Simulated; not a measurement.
# TiNaSe2, PBE +U: a self-consistent calculation at fixed positions

Program: an electronic-structure code (development build), plane waves with its own PAW datasets. The cell is a known structure type with other elements put in, then strained and with its atoms displaced. It was generated, and needn't be a real material.

## Input

Lengths are in Å, energies in eV and positions fractional. Keys for the starting density, mixing and convergence are left out.

```yaml
crystal:
  lattice:
    - [1.816833, 3.139787, -0.003367]
    - [-1.805191, 3.133066, -0.000319]
    - [-1.815098, 1.037903, 7.156953]
  atoms:
    - { symbol: Ti, position: [0.965238, 0.061742, 0.973716] }
    - { symbol: Na, position: [0.400895, 0.040941, 0.52255] }
    - { symbol: Se, position: [0.200474, 0.554626, 0.829819] }
    - { symbol: Se, position: [0.7287, 0.467697, 0.221635] }
kpoints:
  mp_grid: { grid: [6, 6, 3], shift: [0.0, 0.5, 0.5] }
magnetization:
  spin_polarized: true
scf:
  occupations: { method: fermi_dirac }
hamiltonian:
  pseudopotentials: { kind: paw }
  xc: pbe
  hubbard:
    projectors: all-electron-ortho-atomic
    sites: [{ species: Ti, l: d, u_eff: 1.32 }]
    double_counting: amf
basis:
  ecutwfc: 420
```

## Result

- Free energy: -14927.2741 eV per cell, -3731.8185 eV per atom (its zero depends on the PAW datasets)
- Energy extrapolated to zero smearing: -14927.2502 eV per cell
- Valence electrons: 53
- k-points at the start of the run: 54
- Spin: collinear
- Total spin moment of the cell: about 0.9 μB

Electrons near each atom are the smooth valence density's integral over a sphere (radii in Å: Ti 1.40, Na 1.40, Se 1.40). The spheres may overlap, only waves up to 11 Å⁻¹ are summed, and the values aren't ionic charges. The spin moments are the program's own, from other spheres that don't overlap.

| Atom | Electrons | Spin moment, μB |
|---|---|---|
| Ti 1 | 11.35 | 0.56 |
| Na 2 | 8.28 | 0.01 |
| Se 3 | 15.52 | 0.00 |
| Se 4 | 15.05 | -0.01 |

Eigenvalues of the Hubbard occupation matrices (spin up; spin down):

- Ti 1 3d: 0.28 0.29 0.32 0.39 0.65; 0.12 0.15 0.18 0.27 0.35

Long-wave Fourier components of the smooth valence density, as its integral over the cell times exp(-iG·r), in electrons:

| h k l | d, Å | Re | Im |
|---|---|---|---|
| 0 0 1 | 7.156 | 12.2 | 1.27 |
| 0 0 2 | 3.578 | -3.35 | 6.71 |
| 1 0 0 | 3.108 | 3.84 | -1.90 |
| 1 1 0 | 3.104 | 5.16 | -3.04 |
| 0 1 1 | 3.099 | -11.4 | 3.91 |
| 1 0 -1 | 3.017 | -6.33 | -2.51 |
| 1 1 1 | 3.010 | -5.16 | 1.66 |
| 0 1 0 | 3.006 | -7.80 | -3.00 |
| 1 1 -1 | 2.709 | 31.0 | 7.08 |
| 1 0 1 | 2.709 | 31.5 | 6.65 |
| 0 1 2 | 2.706 | 23.0 | -8.21 |
| 1 0 -2 | 2.538 | -9.00 | -12.5 |
| 1 1 2 | 2.531 | -14.4 | 2.96 |
| 0 1 -1 | 2.529 | -2.01 | -2.69 |

This state isn't known to be the ground state.
